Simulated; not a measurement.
# CrSe6Mg, r2SCAN: a self-consistent calculation at fixed positions

Program: an electronic-structure code (development build), plane waves with its own PAW datasets. The cell is a known structure type with other elements put in, then strained and with its atoms displaced. It was generated, and needn't be a real material.

## Input

Lengths are in Å, energies in eV and positions fractional. Keys for the starting density, mixing and convergence are left out.

```yaml
crystal:
  lattice:
    - [6.482443, 0.004654, -0.015076]
    - [-3.237191, 5.62478, 0.00828]
    - [-0.01566, -3.750662, 5.57703]
  atoms:
    - { symbol: Cr, position: [0.984362, 0.001888, 0.015028] }
    - { symbol: Se, position: [0.247823, 0.910228, 0.760355] }
    - { symbol: Se, position: [0.863076, 0.080014, 0.753397] }
    - { symbol: Se, position: [0.677039, 0.543739, 0.755493] }
    - { symbol: Se, position: [0.780762, 0.086679, 0.223477] }
    - { symbol: Se, position: [0.138029, 0.917288, 0.253408] }
    - { symbol: Se, position: [0.338694, 0.467985, 0.22887] }
    - { symbol: Mg, position: [0.517068, 0.012513, 0.513703] }
kpoints:
  mp_grid: { grid: [4, 4, 3], shift: [0.0, 0.0, 0.0] }
magnetization:
  spin_polarized: false
scf:
  occupations: { method: gaussian, width: 0.0145 }
  lower_state_search: "off"
hamiltonian:
  pseudopotentials: { kind: paw }
  xc: r2scan
basis:
  ecutwfc: 500
```

## Result

- Free energy: -38175.6260 eV per cell, -4771.9533 eV per atom (its zero depends on the PAW datasets)
- Energy extrapolated to zero smearing: -38175.6250 eV per cell
- Valence electrons: 120
- k-points at the start of the run: 26
- Spin: not polarised

Electrons near each atom are the smooth valence density's integral over a sphere (radii in Å: Cr 1.40, Se 1.40, Mg 1.40). The spheres may overlap, only waves up to 11 Å⁻¹ are summed, and the values aren't ionic charges.

| Atom | Electrons |
|---|---|
| Cr 1 | 14.58 |
| Se 2 | 14.84 |
| Se 3 | 14.99 |
| Se 4 | 15.01 |
| Se 5 | 15.27 |
| Se 6 | 14.94 |
| Se 7 | 14.93 |
| Mg 8 | 9.21 |

Long-wave Fourier components of the smooth valence density, as its integral over the cell times exp(-iG·r), in electrons:

| h k l | d, Å | Re | Im |
|---|---|---|---|
| 0 0 1 | 5.577 | 9.09 | -0.07 |
| 0 1 -1 | 5.333 | 11.3 | -0.60 |
| 1 -1 0 | 5.329 | 15.6 | 2.41 |
| 1 0 0 | 5.322 | 10.9 | 2.38 |
| 1 0 -1 | 4.674 | 36.2 | 3.94 |
| 0 1 0 | 4.670 | 39.8 | 0.64 |
| 1 -1 1 | 4.653 | 37.0 | -0.26 |
| 1 -1 -1 | 3.361 | 2.68 | 7.05 |
| 0 1 -2 | 3.357 | 3.65 | -0.10 |
| 1 0 1 | 3.349 | 1.66 | -1.84 |
| 1 1 -1 | 3.249 | -12.5 | 6.32 |
| 1 -2 1 | 3.245 | -8.77 | -0.69 |
| 2 -1 0 | 3.241 | -11.1 | 4.94 |
| 1 0 -2 | 2.880 | -5.66 | 1.05 |

This state isn't known to be the ground state.
